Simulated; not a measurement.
# O2S2La2Cu2, PBE with spin-orbit coupling: a self-consistent calculation at fixed positions

Program: an electronic-structure code (development build), plane waves with its own PAW datasets. The cell is a known structure type with other elements put in, then strained and with its atoms displaced. It was generated, and needn't be a real material.

## Input

Lengths are in Å, energies in eV and positions fractional. Keys for the starting density, mixing and convergence are left out.

```yaml
crystal:
  lattice:
    - [3.9787, -0.025966, 0.006939]
    - [-0.025966, 3.984792, 0.012734]
    - [0.014857, 0.027264, 8.543003]
  atoms:
    - { symbol: O, position: [0.767562, 0.28474, 0.999912] }
    - { symbol: O, position: [0.278113, 0.77108, 0.990097] }
    - { symbol: S, position: [0.284165, 0.260932, 0.671495] }
    - { symbol: S, position: [0.738881, 0.725745, 0.327005] }
    - { symbol: La, position: [0.239873, 0.265838, 0.133648] }
    - { symbol: La, position: [0.722062, 0.730148, 0.857007] }
    - { symbol: Cu, position: [0.776178, 0.224036, 0.502632] }
    - { symbol: Cu, position: [0.229954, 0.777381, 0.476707] }
kpoints:
  mp_grid: { grid: [5, 5, 2], shift: [0.5, 0.0, 0.0] }
magnetization:
  noncollinear: true
  spin_orbit: true
scf:
  occupations: { method: fermi_dirac }
hamiltonian:
  pseudopotentials: { kind: paw_fr }
  xc: pbe
basis:
  ecutwfc: 420
```

## Result

- Free energy: -28711.5671 eV per cell, -3588.9459 eV per atom (its zero depends on the PAW datasets)
- Energy extrapolated to zero smearing: -28711.5671 eV per cell
- Valence electrons: 84
- k-points at the start of the run: 26
- Spin: spinor wavefunctions, with every site's spin moment under 0.01 μB

Electrons near each atom are the smooth valence density's integral over a sphere (radii in Å: O 0.95, S 1.32, La 1.40, Cu 1.40). The spheres may overlap, only waves up to 11 Å⁻¹ are summed, and the values aren't ionic charges.

| Atom | Electrons |
|---|---|
| O 1 | 5.79 |
| O 2 | 5.79 |
| S 3 | 5.38 |
| S 4 | 5.42 |
| La 5 | 8.39 |
| La 6 | 8.49 |
| Cu 7 | 18.50 |
| Cu 8 | 18.52 |

Long-wave Fourier components of the smooth valence density, as the integral over the cell of the density times exp(-iG·r), in electrons:

| h k l | d, Å | Re | Im |
|---|---|---|---|
| 0 0 1 | 8.543 | -17.6 | -1.64 |
| 0 0 2 | 4.271 | 36.1 | 4.72 |
| 0 1 0 | 3.985 | 2.77 | 0.00 |
| 1 0 0 | 3.978 | 2.59 | -0.03 |
| 0 1 1 | 3.620 | -5.87 | -0.09 |
| 1 0 1 | 3.611 | -8.97 | -2.01 |
| 0 1 -1 | 3.602 | -6.24 | 0.25 |
| 1 0 -1 | 3.602 | -0.53 | 1.44 |
| 0 1 2 | 2.923 | -12.1 | -0.60 |
| 1 0 2 | 2.916 | -2.16 | -0.14 |
| 1 0 -2 | 2.906 | 10.8 | 0.34 |
| 0 1 -2 | 2.904 | 21.5 | -1.53 |
| 0 0 3 | 2.848 | -20.0 | -5.05 |
| 1 -1 0 | 2.834 | -23.7 | 0.35 |

This state isn't known to be the ground state.
